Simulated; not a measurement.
# C4Cl16, revPBE: a self-consistent calculation at fixed positions

Program: an electronic-structure code (development build), plane waves with its own PAW datasets. The cell is disordered. It was generated, and needn't be a real material.

## Input

Lengths are in Å, energies in eV and positions fractional. Keys for the starting density, mixing and convergence are left out.

```yaml
crystal:
  lattice:
    - [8.238001, 0.897802, -1.223015]
    - [0.054562, 7.668938, -1.552542]
    - [-2.184481, 0.368023, 8.266847]
  atoms:
    - { symbol: C, position: [0.193934, 0.958196, 0.359471] }
    - { symbol: C, position: [0.436064, 0.615322, 0.949641] }
    - { symbol: C, position: [0.285429, 0.402895, 0.61896] }
    - { symbol: C, position: [0.198698, 0.27032, 0.272772] }
    - { symbol: Cl, position: [0.775305, 0.425768, 0.440393] }
    - { symbol: Cl, position: [0.899471, 0.158543, 0.743271] }
    - { symbol: Cl, position: [0.020733, 0.476046, 0.997996] }
    - { symbol: Cl, position: [0.350919, 0.750936, 0.633443] }
    - { symbol: Cl, position: [0.642374, 0.468603, 0.752198] }
    - { symbol: Cl, position: [0.479467, 0.311902, 0.111432] }
    - { symbol: Cl, position: [0.404655, 0.662475, 0.288781] }
    - { symbol: Cl, position: [0.276031, 0.114886, 0.776107] }
    - { symbol: Cl, position: [0.036215, 0.594193, 0.357701] }
    - { symbol: Cl, position: [0.695985, 0.840916, 0.644848] }
    - { symbol: Cl, position: [0.878794, 0.964147, 0.400922] }
    - { symbol: Cl, position: [0.841235, 0.217313, 0.100672] }
    - { symbol: Cl, position: [0.497842, 0.033736, 0.330387] }
    - { symbol: Cl, position: [0.168952, 0.949204, 0.01826] }
    - { symbol: Cl, position: [0.60923, 0.922725, 0.02543] }
    - { symbol: Cl, position: [0.060224, 0.657868, 0.726831] }
kpoints:
  mp_grid: { grid: [3, 3, 3], shift: [0.5, 0.0, 0.5] }
magnetization:
  spin_polarized: false
scf:
  occupations: { method: fermi_dirac }
  lower_state_search: "off"
hamiltonian:
  pseudopotentials: { kind: paw }
  xc: revpbe
basis:
  ecutwfc: 420
```

## Result

- Free energy: -18287.5633 eV per cell, -914.3782 eV per atom (its zero depends on the PAW datasets)
- Energy extrapolated to zero smearing: -18287.0533 eV per cell
- Valence electrons: 128
- k-points at the start of the run: 14
- Spin: not polarised

Electrons near each atom are the smooth valence density's integral over a sphere (radii in Å: C 1.06, Cl 1.28). The spheres may overlap, only waves up to 11 Å⁻¹ are summed, and the values aren't ionic charges.

| Atom | Electrons |
|---|---|
| C 1 | 2.74 |
| C 2 | 2.72 |
| C 3 | 2.74 |
| C 4 | 2.75 |
| Cl 5 | 5.89 |
| Cl 6 | 5.84 |
| Cl 7 | 5.88 |
| Cl 8 | 5.91 |
| Cl 9 | 5.89 |
| Cl 10 | 5.88 |
| Cl 11 | 5.90 |
| Cl 12 | 5.90 |
| Cl 13 | 5.89 |
| Cl 14 | 5.88 |
| Cl 15 | 5.90 |
| Cl 16 | 5.89 |
| Cl 17 | 5.90 |
| Cl 18 | 5.91 |
| Cl 19 | 5.90 |
| Cl 20 | 5.88 |

Long-wave Fourier components of the smooth valence density, as its integral over the cell times exp(-iG·r), in electrons:

| h k l | d, Å | Re | Im |
|---|---|---|---|
| 0 0 1 | 7.846 | -0.90 | -0.04 |
| 0 1 0 | 7.703 | 1.78 | 2.02 |
| 1 0 0 | 7.691 | 0.25 | -2.78 |
| 1 0 -1 | 6.942 | -1.18 | -6.40 |
| 0 1 -1 | 5.813 | 7.26 | -7.06 |
| 1 1 0 | 5.706 | 3.98 | -4.26 |
| 1 1 -1 | 5.675 | -4.98 | -4.53 |
| 0 1 1 | 5.227 | -2.92 | -14.1 |
| 1 -1 0 | 5.212 | -10.6 | 4.44 |
| 1 -1 -1 | 4.759 | -1.38 | -6.37 |
| 1 0 1 | 4.685 | -3.33 | -0.39 |
| 1 0 -2 | 4.185 | 1.48 | -0.74 |
| 2 0 -1 | 4.114 | 5.69 | 2.29 |
| 1 -1 1 | 4.018 | -1.01 | 6.46 |

This state isn't known to be the ground state.
